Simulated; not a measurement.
# HfF6Zn2, B3LYP: a self-consistent calculation at fixed positions

Program: an electronic-structure code (development build), plane waves with its own PAW datasets. The cell is a known structure type with other elements put in, at an estimated volume. It was generated, and needn't be a real material.

## Input

Lengths are in Å, energies in eV and positions fractional. Keys for the starting density, mixing and convergence are left out.

```yaml
crystal:
  lattice:
    - [5.35606, 0.0, 0.0]
    - [-2.67803, 4.638484, 0.0]
    - [0.0, 0.0, 4.204341]
  atoms:
    - { symbol: Hf, position: [0.0, 0.0, 0.0] }
    - { symbol: F, position: [0.167, 0.833, 0.206] }
    - { symbol: F, position: [0.167, 0.334, 0.206] }
    - { symbol: F, position: [0.666, 0.833, 0.206] }
    - { symbol: F, position: [0.833, 0.167, 0.794] }
    - { symbol: F, position: [0.334, 0.167, 0.794] }
    - { symbol: F, position: [0.833, 0.666, 0.794] }
    - { symbol: Zn, position: [0.3333, 0.6667, 0.691] }
    - { symbol: Zn, position: [0.6667, 0.3333, 0.309] }
kpoints:
  mp_grid: { grid: [2, 2, 3], shift: [0, 0, 0] }
magnetization:
  spin_polarized: false
scf:
  occupations: { method: fermi_dirac }
hamiltonian:
  pseudopotentials: { kind: paw }
  xc: b3lyp
basis:
  ecutwfc: 420
```

## Result

The hybrid ran on the mesh above. Its free energy and density were then corrected to a 4×4×4 mesh, by adding the change that a BLYP run showed between the two meshes.

- Free energy: -27251.9253 eV per cell, -3027.9917 eV per atom (its zero depends on the PAW datasets)
- Valence electrons: 92
- k-points at the start of the run: 6
- Spin: not polarised

Electrons near each atom are the smooth valence density's integral over a sphere (radii in Å: Hf 1.40, F 0.96, Zn 1.40). The spheres may overlap, only waves up to 11 Å⁻¹ are summed, and the values aren't ionic charges.

| Atom | Electrons |
|---|---|
| Hf 1 | 27.39 |
| F 2 | 6.95 |
| F 3 | 6.95 |
| F 4 | 6.95 |
| F 5 | 6.95 |
| F 6 | 6.95 |
| F 7 | 6.95 |
| Zn 8 | 10.65 |
| Zn 9 | 10.65 |

Long-wave Fourier components of the smooth valence density, as its integral over the cell times exp(-iG·r), in electrons:

| h k l | d, Å | Re | Im |
|---|---|---|---|
| 1 -1 0 | 4.638 | 17.6 | 0.00 |
| 1 0 0 | 4.638 | 17.6 | 0.00 |
| 0 1 0 | 4.638 | 17.6 | 0.00 |
| 0 0 1 | 4.204 | 23.8 | 0.00 |
| 1 -1 1 | 3.115 | 18.1 | 0.00 |
| 1 -1 -1 | 3.115 | 26.8 | 0.00 |
| 1 0 1 | 3.115 | 26.8 | 0.00 |
| 1 0 -1 | 3.115 | 18.1 | 0.00 |
| 0 1 1 | 3.115 | 18.1 | 0.00 |
| 0 1 -1 | 3.115 | 26.8 | 0.00 |
| 2 -1 0 | 2.678 | 21.6 | 0.00 |
| 1 -2 0 | 2.678 | 21.6 | 0.00 |
| 1 1 0 | 2.678 | 21.6 | 0.00 |
| 2 -2 0 | 2.319 | -6.91 | 0.00 |

This state isn't known to be the ground state.
